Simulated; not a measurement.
# O4Se8, a composed functional: a self-consistent calculation at fixed positions

Program: an electronic-structure code (development build), plane waves with its own PAW datasets. The cell is a known structure type with other elements put in, then strained and with its atoms displaced. It was generated, and needn't be a real material.

## Input

Lengths are in Å, energies in eV and positions fractional. Keys for the starting density, mixing and convergence are left out.

```yaml
crystal:
  lattice:
    - [5.812713, 0.02882, -0.001147]
    - [0.02882, 5.824383, 0.02645]
    - [-0.001147, 0.02645, 5.914088]
  atoms:
    - { symbol: O, position: [0.978628, 0.017087, 0.979309] }
    - { symbol: O, position: [0.482968, 0.979621, 0.487846] }
    - { symbol: O, position: [0.49905, 0.528032, 0.998812] }
    - { symbol: O, position: [0.016661, 0.520304, 0.519031] }
    - { symbol: Se, position: [0.578888, 0.606691, 0.609832] }
    - { symbol: Se, position: [0.850591, 0.384524, 0.150669] }
    - { symbol: Se, position: [0.125074, 0.878763, 0.36967] }
    - { symbol: Se, position: [0.393669, 0.130955, 0.864344] }
    - { symbol: Se, position: [0.370489, 0.366708, 0.361341] }
    - { symbol: Se, position: [0.103883, 0.621316, 0.866551] }
    - { symbol: Se, position: [0.866877, 0.104699, 0.644561] }
    - { symbol: Se, position: [0.636638, 0.873309, 0.137978] }
kpoints:
  mp_grid: { grid: [3, 3, 3], shift: [0.5, 0.0, 0.0] }
magnetization:
  spin_polarized: false
scf:
  occupations: { method: methfessel_paxton, width: 0.0463 }
  lower_state_search: "off"
hamiltonian:
  pseudopotentials: { kind: paw }
  xc:
    exchange: { pbe: { weight: 1.0, kappa: 0.847, mu: 0.1337 } }
    correlation: lda
basis:
  ecutwfc: 420
```

## Result

- Free energy: -45949.7822 eV per cell, -3829.1485 eV per atom (its zero depends on the PAW datasets)
- Energy extrapolated to zero smearing: -45949.7819 eV per cell
- Valence electrons: 152
- k-points at the start of the run: 14
- Spin: not polarised

Electrons near each atom are the smooth valence density's integral over a sphere (radii in Å: O 0.95, Se 1.40). The spheres may overlap, only waves up to 11 Å⁻¹ are summed, and the values aren't ionic charges.

| Atom | Electrons |
|---|---|
| O 1 | 5.42 |
| O 2 | 5.42 |
| O 3 | 5.40 |
| O 4 | 5.41 |
| Se 5 | 14.78 |
| Se 6 | 14.69 |
| Se 7 | 14.72 |
| Se 8 | 14.71 |
| Se 9 | 14.82 |
| Se 10 | 14.68 |
| Se 11 | 14.74 |
| Se 12 | 14.69 |

Long-wave Fourier components of the smooth valence density, as its integral over the cell times exp(-iG·r), in electrons:

| h k l | d, Å | Re | Im |
|---|---|---|---|
| 0 0 1 | 5.914 | -2.19 | -1.04 |
| 0 1 0 | 5.824 | -0.40 | 1.23 |
| 1 0 0 | 5.812 | -3.47 | 1.22 |
| 0 1 1 | 4.168 | 1.35 | 0.17 |
| 1 0 -1 | 4.146 | -0.38 | 3.67 |
| 1 0 1 | 4.144 | 4.35 | 6.64 |
| 1 1 0 | 4.135 | 3.38 | 4.85 |
| 0 1 -1 | 4.131 | -0.44 | -3.20 |
| 1 -1 0 | 4.094 | 1.24 | -0.15 |
| 1 1 1 | 3.398 | -20.2 | 4.14 |
| 1 1 -1 | 3.379 | -9.94 | -0.93 |
| 1 -1 -1 | 3.377 | -10.1 | 0.45 |
| 1 -1 1 | 3.356 | -15.5 | -2.58 |
| 0 0 2 | 2.957 | 6.37 | 1.67 |

This state isn't known to be the ground state.
